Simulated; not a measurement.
# Zn2O2CeP2, a composed functional: a self-consistent calculation at fixed positions

Program: an electronic-structure code (development build), plane waves with its own PAW datasets. The cell is a known structure type with other elements put in, then strained and with its atoms displaced. It was generated, and needn't be a real material.

## Input

Lengths are in Å, energies in eV and positions fractional. Keys for the starting density, mixing and convergence are left out.

```yaml
crystal:
  lattice:
    - [2.569977, 4.569655, -0.027551]
    - [-2.605691, 4.590275, 0.052861]
    - [-0.119066, 0.021638, 7.815346]
  atoms:
    - { symbol: Zn, position: [0.651383, 0.673625, 0.691094] }
    - { symbol: Zn, position: [0.327257, 0.329743, 0.291688] }
    - { symbol: O, position: [0.660026, 0.673468, 0.437655] }
    - { symbol: O, position: [0.342784, 0.317515, 0.547308] }
    - { symbol: Ce, position: [0.993103, 0.002852, 0.001597] }
    - { symbol: P, position: [0.668917, 0.65672, 0.245411] }
    - { symbol: P, position: [0.334639, 0.329442, 0.749684] }
kpoints:
  mp_grid: { grid: [4, 4, 3], shift: [0.0, 0.5, 0.0] }
magnetization:
  spin_polarized: false
scf:
  occupations: { method: fermi_dirac, width: 0.1448 }
  lower_state_search: "off"
hamiltonian:
  pseudopotentials: { kind: paw }
  xc: { exchange: { pbe: 0.82, rpbe: 0.18 }, correlation: pbe }
basis:
  ecutwfc: 420
```

## Result

- Free energy: -15863.4990 eV per cell, -2266.2141 eV per atom (its zero depends on the PAW datasets)
- Energy extrapolated to zero smearing: -15863.1433 eV per cell
- Valence electrons: 58
- k-points at the start of the run: 24
- Spin: not polarised

Electrons near each atom are the smooth valence density's integral over a sphere (radii in Å: Zn 1.40, O 0.95, Ce 1.40, P 1.39). The spheres may overlap, only waves up to 11 Å⁻¹ are summed, and the values aren't ionic charges.

| Atom | Electrons |
|---|---|
| Zn 1 | 10.97 |
| Zn 2 | 10.98 |
| O 3 | 5.88 |
| O 4 | 5.79 |
| Ce 5 | 9.17 |
| P 6 | 5.60 |
| P 7 | 5.19 |

Long-wave Fourier components of the smooth valence density, as its integral over the cell times exp(-iG·r), in electrons:

| h k l | d, Å | Re | Im |
|---|---|---|---|
| 0 0 1 | 7.812 | -7.63 | -0.98 |
| 1 1 0 | 4.580 | -11.2 | -0.57 |
| 0 1 0 | 4.520 | -9.93 | -0.34 |
| 1 0 0 | 4.490 | -12.0 | -0.30 |
| 0 1 1 | 3.963 | 5.12 | 0.08 |
| 1 1 1 | 3.960 | 22.3 | 2.05 |
| 1 1 -1 | 3.942 | 6.29 | 0.04 |
| 1 0 -1 | 3.934 | 22.5 | 0.59 |
| 0 0 2 | 3.906 | -6.36 | -1.23 |
| 0 1 -1 | 3.863 | 21.5 | -1.40 |
| 1 0 1 | 3.853 | 6.61 | -0.94 |
| 0 1 2 | 2.999 | 13.6 | 0.44 |
| 1 0 -2 | 2.983 | 5.88 | 0.18 |
| 1 1 2 | 2.980 | 5.70 | 0.00 |

This state isn't known to be the ground state.
